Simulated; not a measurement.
# C8, PBE: a self-consistent calculation at fixed positions

Program: an electronic-structure code (development build), plane waves with its own PAW datasets. The cell is strained, with displaced atoms. It was generated, and needn't be a real material.

## Input

Lengths are in Å, energies in eV and positions fractional. Keys for the starting density, mixing and convergence are left out.

```yaml
crystal:
  lattice:
    - [-1.735975, 0.00203, 1.73886]
    - [1.734325, -3.461111, 1.73315]
    - [1.738943, 3.469788, 1.745887]
  atoms:
    - { symbol: C, position: [0.995077, 0.99286, 0.996372] }
    - { symbol: C, position: [0.004173, 0.502671, 0.494071] }
    - { symbol: C, position: [0.500722, 0.999284, 0.498173] }
    - { symbol: C, position: [0.496218, 0.49761, 0.005653] }
    - { symbol: C, position: [0.998991, 0.124501, 0.373122] }
    - { symbol: C, position: [0.001055, 0.642723, 0.878521] }
    - { symbol: C, position: [0.484684, 0.122639, 0.868567] }
    - { symbol: C, position: [0.498258, 0.623127, 0.36956] }
kpoints:
  mp_grid: { grid: [7, 5, 5], shift: [0.0, 0.5, 0.0] }
magnetization:
  spin_polarized: false
scf:
  occupations: { method: fermi_dirac }
  lower_state_search: "off"
hamiltonian:
  pseudopotentials: { kind: paw }
  xc: pbe
basis:
  ecutwfc: 420
```

## Result

- Free energy: -2005.6587 eV per cell, -250.7073 eV per atom (its zero depends on the PAW datasets)
- Energy extrapolated to zero smearing: -2005.6587 eV per cell
- Valence electrons: 32
- k-points at the start of the run: 88
- Spin: not polarised

Electrons near each atom are the smooth valence density's integral over a sphere (radii in Å: C 1.06). The spheres may overlap, only waves up to 11 Å⁻¹ are summed, and the values aren't ionic charges.

| Atom | Electrons |
|---|---|
| C 1 | 5.06 |
| C 2 | 4.91 |
| C 3 | 4.97 |
| C 4 | 4.89 |
| C 5 | 4.92 |
| C 6 | 4.94 |
| C 7 | 4.93 |
| C 8 | 5.04 |

Long-wave Fourier components of the smooth valence density, as its integral over the cell times exp(-iG·r), in electrons:

| h k l | d, Å | Re | Im |
|---|---|---|---|
| 0 0 1 | 4.016 | 0.06 | -0.24 |
| 0 1 0 | 4.003 | 0.24 | 0.38 |
| 0 1 -1 | 3.465 | 0.13 | -0.20 |
| 0 1 1 | 2.458 | 0.02 | 0.58 |
| 1 0 0 | 2.457 | 0.01 | -0.23 |
| 1 0 1 | 2.098 | 0.17 | -0.03 |
| 1 1 0 | 2.094 | 0.07 | 0.24 |
| 1 0 -1 | 2.094 | -0.02 | -0.08 |
| 0 1 -2 | 2.094 | 0.08 | -0.05 |
| 1 -1 0 | 2.094 | 0.21 | -0.15 |
| 0 2 -1 | 2.088 | -0.16 | 0.51 |
| 0 0 2 | 2.008 | 5.19 | 5.45 |
| 1 -1 1 | 2.006 | 5.68 | -5.31 |
| 1 1 -1 | 2.003 | 5.37 | 5.37 |

This state isn't known to be the ground state.
